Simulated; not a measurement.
# Br8PdGa2Cl, PBEsol: a self-consistent calculation at fixed positions

Program: an electronic-structure code (development build), plane waves with its own PAW datasets. The cell is a crystal's, with a point defect. It was generated, and needn't be a real material.

## Input

Lengths are in Å, energies in eV and positions fractional. Keys for the starting density, mixing and convergence are left out.

```yaml
crystal:
  lattice:
    - [6.251893, 4.185941, 0.048481]
    - [6.231798, -4.154415, -0.067303]
    - [0.564737, -0.101726, -7.757594]
  atoms:
    - { symbol: Br, position: [0.327765, 0.912473, 0.849849] }
    - { symbol: Br, position: [0.099794, 0.665098, 0.153357] }
    - { symbol: Br, position: [0.667409, 0.112461, 0.14781] }
    - { symbol: Br, position: [0.901787, 0.325305, 0.861042] }
    - { symbol: Br, position: [0.391689, 0.380207, 0.716422] }
    - { symbol: Br, position: [0.616997, 0.611576, 0.299992] }
    - { symbol: Pd, position: [0.017498, 0.001133, 0.000935] }
    - { symbol: Br, position: [0.167426, 0.16304, 0.355076] }
    - { symbol: Br, position: [0.847039, 0.83356, 0.6226] }
    - { symbol: Ga, position: [0.210186, 0.211011, 0.683629] }
    - { symbol: Ga, position: [0.788006, 0.796287, 0.323628] }
    - { symbol: Cl, position: [0.794846, 0.237876, 0.443446] }
kpoints:
  mp_grid: { grid: [3, 3, 3], shift: [0.0, 0.0, 0.0] }
magnetization:
  spin_polarized: false
scf:
  occupations: { method: fermi_dirac }
  lower_state_search: "off"
hamiltonian:
  pseudopotentials: { kind: paw }
  xc: pbesol
total_charge: 2
basis:
  ecutwfc: 420
```

## Result

- Free energy: -37354.0201 eV per cell, -3112.8350 eV per atom (its zero depends on the PAW datasets)
- Energy extrapolated to zero smearing: -37353.8168 eV per cell
- Valence electrons: 105
- k-points at the start of the run: 14
- Spin: not polarised

Electrons near each atom are the smooth valence density's integral over a sphere (radii in Å: Br 1.40, Pd 1.40, Ga 1.40, Cl 1.28). The spheres may overlap, only waves up to 11 Å⁻¹ are summed, and the values aren't ionic charges.

| Atom | Electrons |
|---|---|
| Br 1 | 6.01 |
| Br 2 | 5.93 |
| Br 3 | 5.89 |
| Br 4 | 5.97 |
| Br 5 | 6.00 |
| Br 6 | 5.96 |
| Pd 7 | 17.08 |
| Br 8 | 5.78 |
| Br 9 | 5.86 |
| Ga 10 | 12.00 |
| Ga 11 | 12.00 |
| Cl 12 | 5.87 |

Long-wave Fourier components of the smooth valence density, as its integral over the cell times exp(-iG·r), in electrons:

| h k l | d, Å | Re | Im |
|---|---|---|---|
| 0 0 1 | 7.755 | 3.86 | -2.62 |
| 1 0 0 | 6.950 | 24.9 | 3.83 |
| 0 1 0 | 6.906 | 24.0 | -7.29 |
| 1 1 0 | 6.225 | 0.69 | -2.44 |
| 0 1 1 | 5.329 | 32.9 | 2.84 |
| 1 0 1 | 5.224 | 35.7 | -8.44 |
| 1 0 -1 | 5.128 | -11.7 | -6.56 |
| 1 1 1 | 5.040 | 31.0 | -3.69 |
| 0 1 -1 | 5.001 | -6.97 | 2.90 |
| 1 1 -1 | 4.687 | 12.9 | 0.52 |
| 1 -1 0 | 4.169 | 31.9 | -0.57 |
| 0 0 2 | 3.877 | -8.04 | 3.99 |
| 2 1 0 | 3.725 | -3.83 | 1.83 |
| 1 -1 -1 | 3.714 | -7.94 | -4.58 |

This state isn't known to be the ground state.
